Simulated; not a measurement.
# ITmO4Bi2Li, r2SCAN: a self-consistent calculation at fixed positions

Program: an electronic-structure code (development build), plane waves with its own PAW datasets. The cell is a crystal's, with a point defect. It was generated, and needn't be a real material.

## Input

Lengths are in Å, energies in eV and positions fractional. Keys for the starting density, mixing and convergence are left out.

```yaml
crystal:
  lattice:
    - [4.006637, -0.014393, 0.005187]
    - [-0.014393, 4.024883, -0.000692]
    - [0.012761, -0.001703, 9.846431]
  atoms:
    - { symbol: I, position: [0.016546, 0.999008, 0.496327] }
    - { symbol: Tm, position: [0.000277, 0.025188, 0.9957] }
    - { symbol: O, position: [0.514258, 0.019323, 0.856983] }
    - { symbol: O, position: [0.981002, 0.50289, 0.862628] }
    - { symbol: O, position: [0.513265, 0.966302, 0.12455] }
    - { symbol: O, position: [0.968276, 0.510797, 0.13258] }
    - { symbol: Bi, position: [0.550893, 0.440897, 0.733682] }
    - { symbol: Bi, position: [0.472396, 0.498837, 0.264447] }
    - { symbol: Li, position: [0.462277, 0.275787, 0.51547] }
kpoints:
  mp_grid: { grid: [5, 5, 2], shift: [0.5, 0.5, 0.5] }
magnetization:
  spin_polarized: false
scf:
  occupations: { method: gaussian, width: 0.0123 }
  lower_state_search: standard
hamiltonian:
  pseudopotentials: { kind: paw }
  xc: r2scan
basis:
  ecutwfc: 500
```

## Result

- Free energy: -47752.8116 eV per cell, -5305.8680 eV per atom (its zero depends on the PAW datasets)
- Energy extrapolated to zero smearing: -47752.8102 eV per cell
- Valence electrons: 97
- k-points at the start of the run: 25
- Spin: not polarised

Electrons near each atom are the smooth valence density's integral over a sphere (radii in Å: I 1.40, Tm 1.40, O 0.95, Bi 1.40, Li 1.40). The spheres may overlap, only waves up to 11 Å⁻¹ are summed, and the values aren't ionic charges.

| Atom | Electrons |
|---|---|
| I 1 | 15.27 |
| Tm 2 | 20.80 |
| O 3 | 5.65 |
| O 4 | 5.63 |
| O 5 | 5.58 |
| O 6 | 5.58 |
| Bi 7 | 12.85 |
| Bi 8 | 12.62 |
| Li 9 | 3.83 |

Long-wave Fourier components of the smooth valence density, as its integral over the cell times exp(-iG·r), in electrons:

| h k l | d, Å | Re | Im |
|---|---|---|---|
| 0 0 1 | 9.846 | 16.1 | 1.05 |
| 0 0 2 | 4.923 | 10.6 | 0.74 |
| 0 1 0 | 4.025 | 10.5 | -7.75 |
| 1 0 0 | 4.006 | 8.85 | 2.10 |
| 0 1 -1 | 3.726 | 2.58 | -0.82 |
| 0 1 1 | 3.725 | 12.6 | 1.44 |
| 1 0 1 | 3.714 | 5.18 | 3.30 |
| 1 0 -1 | 3.708 | 13.8 | 3.10 |
| 0 0 3 | 3.282 | -6.87 | -0.45 |
| 0 1 -2 | 3.116 | 40.7 | -2.81 |
| 0 1 2 | 3.115 | 42.5 | 0.11 |
| 1 0 2 | 3.111 | 41.0 | -0.90 |
| 1 0 -2 | 3.104 | 38.7 | -4.90 |
| 1 -1 0 | 2.850 | 21.4 | -4.50 |

This state isn't known to be the ground state.
